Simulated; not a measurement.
# Ge2Zn2Na3Rb, revPBE: a self-consistent calculation at fixed positions

Program: an electronic-structure code (development build), plane waves with its own PAW datasets. The cell is a crystal's, with a point defect. It was generated, and needn't be a real material.

## Input

Lengths are in Å, energies in eV and positions fractional. Keys for the starting density, mixing and convergence are left out.

```yaml
crystal:
  lattice:
    - [4.803472, 3.860044, 0.017798]
    - [4.809219, -3.867164, 0.029275]
    - [-0.028166, 0.008508, -5.693385]
  atoms:
    - { symbol: Ge, position: [0.759328, 0.24025, 0.76602] }
    - { symbol: Ge, position: [0.238438, 0.797766, 0.229033] }
    - { symbol: Zn, position: [0.497479, 0.504999, 0.984163] }
    - { symbol: Zn, position: [0.509037, 0.524396, 0.473012] }
    - { symbol: Na, position: [0.322055, 0.030146, 0.776108] }
    - { symbol: Na, position: [0.654473, 0.957966, 0.261551] }
    - { symbol: Rb, position: [0.006619, 0.314219, 0.22183] }
    - { symbol: Na, position: [0.979022, 0.645301, 0.752722] }
kpoints:
  mp_grid: { grid: [3, 3, 3], shift: [0.0, 0.5, 0.5] }
magnetization:
  spin_polarized: false
scf:
  occupations: { method: fermi_dirac }
  lower_state_search: "off"
hamiltonian:
  pseudopotentials: { kind: paw }
  xc: revpbe
basis:
  ecutwfc: 420
```

## Result

- Free energy: -22981.4373 eV per cell, -2872.6797 eV per atom (its zero depends on the PAW datasets)
- Energy extrapolated to zero smearing: -22981.4305 eV per cell
- Valence electrons: 88
- k-points at the start of the run: 14
- Spin: not polarised

Electrons near each atom are the smooth valence density's integral over a sphere (radii in Å: Ge 1.40, Zn 1.40, Na 1.40, Rb 1.40). The spheres may overlap, only waves up to 11 Å⁻¹ are summed, and the values aren't ionic charges.

| Atom | Electrons |
|---|---|
| Ge 1 | 12.87 |
| Ge 2 | 12.87 |
| Zn 3 | 11.23 |
| Zn 4 | 11.13 |
| Na 5 | 8.23 |
| Na 6 | 8.22 |
| Rb 7 | 7.55 |
| Na 8 | 8.22 |

Long-wave Fourier components of the smooth valence density, as its integral over the cell times exp(-iG·r), in electrons:

| h k l | d, Å | Re | Im |
|---|---|---|---|
| 0 1 0 | 6.027 | -8.94 | 1.86 |
| 1 0 0 | 6.018 | -12.9 | 0.61 |
| 0 0 1 | 5.693 | 5.10 | 0.36 |
| 1 1 0 | 4.806 | 25.2 | -6.47 |
| 0 1 -1 | 4.156 | -14.1 | 2.21 |
| 1 0 -1 | 4.144 | 12.0 | -5.83 |
| 1 0 1 | 4.128 | -10.1 | 0.60 |
| 0 1 1 | 4.121 | 15.1 | -6.31 |
| 1 -1 0 | 3.864 | -12.4 | -2.73 |
| 1 1 -1 | 3.690 | 4.11 | 1.36 |
| 1 1 1 | 3.655 | -0.14 | -2.53 |
| 1 -1 1 | 3.201 | 15.7 | -4.28 |
| 1 -1 -1 | 3.192 | -20.9 | 0.88 |
| 0 2 0 | 3.013 | 6.26 | -1.25 |

This state isn't known to be the ground state.
